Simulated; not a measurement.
# Ga2Pt2Mg2, r2SCAN: a self-consistent calculation at fixed positions

Program: an electronic-structure code (development build), plane waves with its own PAW datasets. The cell is a known structure type with other elements put in, then strained and with its atoms displaced. It was generated, and needn't be a real material.

## Input

Lengths are in Å, energies in eV and positions fractional. Keys for the starting density, mixing and convergence are left out.

```yaml
crystal:
  lattice:
    - [4.235949, 0.022775, -0.072525]
    - [-2.09825, 3.738323, -0.032832]
    - [-0.093438, -0.102789, 5.73842]
  atoms:
    - { symbol: Ga, position: [0.328328, 0.652291, 0.744566] }
    - { symbol: Ga, position: [0.650953, 0.336052, 0.245265] }
    - { symbol: Pt, position: [0.316355, 0.664832, 0.258621] }
    - { symbol: Pt, position: [0.657376, 0.315042, 0.750741] }
    - { symbol: Mg, position: [0.997199, 0.015537, 0.003325] }
    - { symbol: Mg, position: [0.01322, 0.014211, 0.510294] }
kpoints:
  mp_grid: { grid: [5, 5, 3], shift: [0.5, 0.0, 0.5] }
magnetization:
  spin_polarized: false
scf:
  occupations: { method: fermi_dirac }
  lower_state_search: "off"
hamiltonian:
  pseudopotentials: { kind: paw }
  xc: r2scan
basis:
  ecutwfc: 500
```

## Result

- Free energy: -36511.0304 eV per cell, -6085.1717 eV per atom (its zero depends on the PAW datasets)
- Energy extrapolated to zero smearing: -36511.0057 eV per cell
- Valence electrons: 82
- k-points at the start of the run: 38
- Spin: not polarised

Electrons near each atom are the smooth valence density's integral over a sphere (radii in Å: Ga 1.40, Pt 1.40, Mg 1.40). The spheres may overlap, only waves up to 11 Å⁻¹ are summed, and the values aren't ionic charges.

| Atom | Electrons |
|---|---|
| Ga 1 | 12.45 |
| Ga 2 | 12.43 |
| Pt 3 | 17.24 |
| Pt 4 | 17.26 |
| Mg 5 | 9.13 |
| Mg 6 | 9.18 |

Long-wave Fourier components of the smooth valence density, as its integral over the cell times exp(-iG·r), in electrons:

| h k l | d, Å | Re | Im |
|---|---|---|---|
| 0 0 1 | 5.733 | -0.81 | 0.41 |
| 0 1 0 | 3.748 | -7.29 | -2.63 |
| 1 0 0 | 3.702 | -7.43 | -2.24 |
| 1 -1 0 | 3.671 | -7.51 | 0.42 |
| 0 1 -1 | 3.190 | -4.46 | -2.20 |
| 1 0 -1 | 3.179 | 4.42 | 2.19 |
| 1 -1 -1 | 3.107 | -1.52 | -0.48 |
| 0 1 1 | 3.086 | 4.82 | -0.11 |
| 1 -1 1 | 3.076 | 2.07 | -0.10 |
| 1 0 1 | 3.046 | -3.54 | 1.53 |
| 0 0 2 | 2.867 | -24.7 | -1.10 |
| 1 0 -2 | 2.320 | 27.7 | 1.66 |
| 0 1 -2 | 2.318 | 28.8 | 0.65 |
| 1 -1 -2 | 2.272 | 28.0 | 2.31 |

This state isn't known to be the ground state.
